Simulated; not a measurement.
# Ni2SnTi, a composed functional: a self-consistent calculation at fixed positions

Program: an electronic-structure code (development build), plane waves with its own PAW datasets. The cell is a known structure type with other elements put in, at an estimated volume. It was generated, and needn't be a real material.

## Input

Lengths are in Å, energies in eV and positions fractional. Keys for the starting density, mixing and convergence are left out.

```yaml
crystal:
  lattice:
    - [0.0, 3.03947048, 3.03947048]
    - [3.03947048, 0.0, 3.03947048]
    - [3.03947048, 3.03947048, 0.0]
  atoms:
    - { symbol: Ni, position: [0.25, 0.25, 0.25] }
    - { symbol: Ni, position: [0.75, 0.75, 0.75] }
    - { symbol: Sn, position: [0.0, 0.0, 0.0] }
    - { symbol: Ti, position: [0.5, 0.5, 0.5] }
kpoints:
  mp_grid: { grid: [5, 5, 5], shift: [0.0, 0.0, 0.0] }
magnetization:
  spin_polarized: false
scf:
  occupations: { method: fermi_dirac }
  lower_state_search: "off"
hamiltonian:
  pseudopotentials: { kind: paw }
  xc:
    exchange: { pbe: { weight: 1.0, kappa: 0.539, mu: 0.2538 } }
    correlation: lda
basis:
  ecutwfc: 420
```

## Result

- Free energy: -20383.9169 eV per cell, -5095.9792 eV per atom (its zero depends on the PAW datasets)
- Energy extrapolated to zero smearing: -20383.8881 eV per cell
- Valence electrons: 62
- k-points at the start of the run: 10
- Spin: not polarised

Electrons near each atom are the smooth valence density's integral over a sphere (radii in Å: Ni 1.38, Sn 1.40, Ti 1.40). The spheres may overlap, only waves up to 11 Å⁻¹ are summed, and the values aren't ionic charges.

| Atom | Electrons |
|---|---|
| Ni 1 | 17.87 |
| Ni 2 | 17.87 |
| Sn 3 | 12.68 |
| Ti 4 | 11.09 |

Long-wave Fourier components of the smooth valence density, as its integral over the cell times exp(-iG·r), in electrons:

| h k l | d, Å | Re | Im |
|---|---|---|---|
| 0 1 0 | 3.510 | 1.06 | 0.00 |
| 1 0 0 | 3.510 | 1.06 | 0.00 |
| 0 0 1 | 3.510 | 1.06 | 0.00 |
| 1 1 1 | 3.510 | 1.06 | 0.00 |
| 1 1 0 | 3.039 | -11.9 | 0.00 |
| 0 1 1 | 3.039 | -11.9 | 0.00 |
| 1 0 1 | 3.039 | -11.9 | 0.00 |
| 1 -1 0 | 2.149 | 33.3 | 0.00 |
| 0 1 -1 | 2.149 | 33.3 | 0.00 |
| 1 0 -1 | 2.149 | 33.3 | 0.00 |
| 1 2 1 | 2.149 | 33.3 | 0.00 |
| 2 1 1 | 2.149 | 33.3 | 0.00 |
| 1 1 2 | 2.149 | 33.3 | 0.00 |
| 1 -1 1 | 1.833 | 0.32 | 0.00 |

This state isn't known to be the ground state.
